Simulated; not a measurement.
# TaF3, PBE: a self-consistent calculation at fixed positions

Program: an electronic-structure code (development build), plane waves with its own PAW datasets. The cell is a slab in vacuum. It was generated, and needn't be a real material.

## Input

Lengths are in Å, energies in eV and positions fractional. Keys for the starting density, mixing and convergence are left out.

```yaml
crystal:
  lattice:
    - [3.881057, 0.0, 0.0]
    - [0.042529, -5.448117, 0.0]
    - [0.0, 0.0, 11.027804]
  atoms:
    - { symbol: Ta, position: [0.004031, 0.866374, 0.086566] }
    - { symbol: F, position: [0.578, 0.867748, 0.048579] }
    - { symbol: F, position: [0.98709, 0.647669, 0.206555] }
    - { symbol: F, position: [0.032666, 0.170604, 0.186332] }
kpoints:
  mp_grid: { grid: [5, 4, 1], shift: [0.5, 0.0, 0.0] }
magnetization:
  spin_polarized: false
scf:
  occupations: { method: fermi_dirac }
  lower_state_search: "off"
hamiltonian:
  pseudopotentials: { kind: paw }
  xc: pbe
basis:
  ecutwfc: 420
```

## Result

- Free energy: -12355.2325 eV per cell, -3088.8081 eV per atom (its zero depends on the PAW datasets)
- Energy extrapolated to zero smearing: -12355.1632 eV per cell
- Valence electrons: 34
- k-points at the start of the run: 11
- Spin: not polarised

Electrons near each atom are the smooth valence density's integral over a sphere (radii in Å: Ta 1.40, F 0.96). The spheres may overlap, only waves up to 11 Å⁻¹ are summed, and the values aren't ionic charges.

| Atom | Electrons |
|---|---|
| Ta 1 | 12.27 |
| F 2 | 6.90 |
| F 3 | 6.76 |
| F 4 | 6.66 |

Long-wave Fourier components of the smooth valence density, as its integral over the cell times exp(-iG·r), in electrons:

| h k l | d, Å | Re | Im |
|---|---|---|---|
| 0 0 1 | 11.028 | 21.4 | -21.3 |
| 0 0 2 | 5.514 | -0.27 | -20.5 |
| 0 1 0 | 5.448 | 10.2 | 11.7 |
| 0 1 1 | 4.885 | 14.2 | 6.08 |
| 0 1 -1 | 4.885 | 4.97 | 13.5 |
| 1 0 0 | 3.881 | 14.9 | 1.78 |
| 0 1 2 | 3.875 | 13.3 | -1.15 |
| 0 1 -2 | 3.875 | 0.39 | 13.6 |
| 0 0 3 | 3.676 | -6.85 | -6.14 |
| 1 0 1 | 3.661 | 5.81 | -11.5 |
| 1 0 -1 | 3.661 | 5.50 | 15.6 |
| 1 0 2 | 3.174 | -8.57 | -7.82 |
| 1 0 -2 | 3.174 | -10.3 | 12.4 |
| 1 1 0 | 3.173 | -2.48 | 2.18 |

This state isn't known to be the ground state.
